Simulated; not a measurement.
# Au2P2Na4, PBE: a self-consistent calculation at fixed positions

Program: an electronic-structure code (development build), plane waves with its own PAW datasets. The cell is a known structure type with other elements put in, then strained and with its atoms displaced. It was generated, and needn't be a real material. It carries a charge of -1 e.

## Input

Lengths are in Å, energies in eV and positions fractional. Keys for the starting density, mixing and convergence are left out.

```yaml
crystal:
  lattice:
    - [4.40822, 3.531843, 0.002736]
    - [4.385537, -3.503668, -0.036325]
    - [0.020533, -0.02966, -5.421259]
  atoms:
    - { symbol: Au, position: [0.516123, 0.498035, 0.003613] }
    - { symbol: Au, position: [0.486849, 0.499937, 0.489739] }
    - { symbol: P, position: [0.240292, 0.769665, 0.777929] }
    - { symbol: P, position: [0.767025, 0.240691, 0.216945] }
    - { symbol: Na, position: [0.672833, 0.958298, 0.764403] }
    - { symbol: Na, position: [0.322938, 0.049844, 0.252476] }
    - { symbol: Na, position: [0.968361, 0.692657, 0.243995] }
    - { symbol: Na, position: [0.03523, 0.352722, 0.771449] }
kpoints:
  mp_grid: { grid: [3, 4, 4], shift: [0.5, 0.5, 0.5] }
magnetization:
  spin_polarized: false
scf:
  occupations: { method: fermi_dirac }
  lower_state_search: "off"
hamiltonian:
  pseudopotentials: { kind: paw }
  xc: pbe
total_charge: -1
basis:
  ecutwfc: 420
```

## Result

- Free energy: -33749.7869 eV per cell, -4218.7234 eV per atom (its zero depends on the PAW datasets)
- Energy extrapolated to zero smearing: -33749.7283 eV per cell
- Valence electrons: 85
- k-points at the start of the run: 24
- Spin: not polarised

Electrons near each atom are the smooth valence density's integral over a sphere (radii in Å: Au 1.40, P 1.39, Na 1.40). The spheres may overlap, only waves up to 11 Å⁻¹ are summed, and the values aren't ionic charges.

| Atom | Electrons |
|---|---|
| Au 1 | 18.39 |
| Au 2 | 18.08 |
| P 3 | 4.81 |
| P 4 | 5.06 |
| Na 5 | 8.33 |
| Na 6 | 8.33 |
| Na 7 | 8.33 |
| Na 8 | 8.35 |

Long-wave Fourier components of the smooth valence density, as the integral over the cell of the density times exp(-iG·r), in electrons:

| h k l | d, Å | Re | Im |
|---|---|---|---|
| 1 0 0 | 5.511 | -23.5 | 0.00 |
| 0 1 0 | 5.476 | -24.2 | 0.46 |
| 0 0 1 | 5.421 | 3.41 | -1.48 |
| 1 1 0 | 4.397 | 16.2 | 1.21 |
| 0 1 1 | 3.878 | 2.93 | -0.85 |
| 1 0 -1 | 3.872 | 5.58 | 2.38 |
| 1 0 1 | 3.857 | -3.40 | 4.05 |
| 0 1 -1 | 3.827 | -3.08 | -0.26 |
| 1 -1 0 | 3.518 | 14.8 | -1.08 |
| 1 1 1 | 3.428 | 0.04 | -4.67 |
| 1 1 -1 | 3.402 | -0.70 | 0.43 |
| 1 -1 -1 | 2.966 | 23.3 | 2.13 |
| 1 -1 1 | 2.936 | -25.6 | -4.14 |
| 2 0 0 | 2.755 | 22.5 | -0.74 |

This state isn't known to be the ground state.
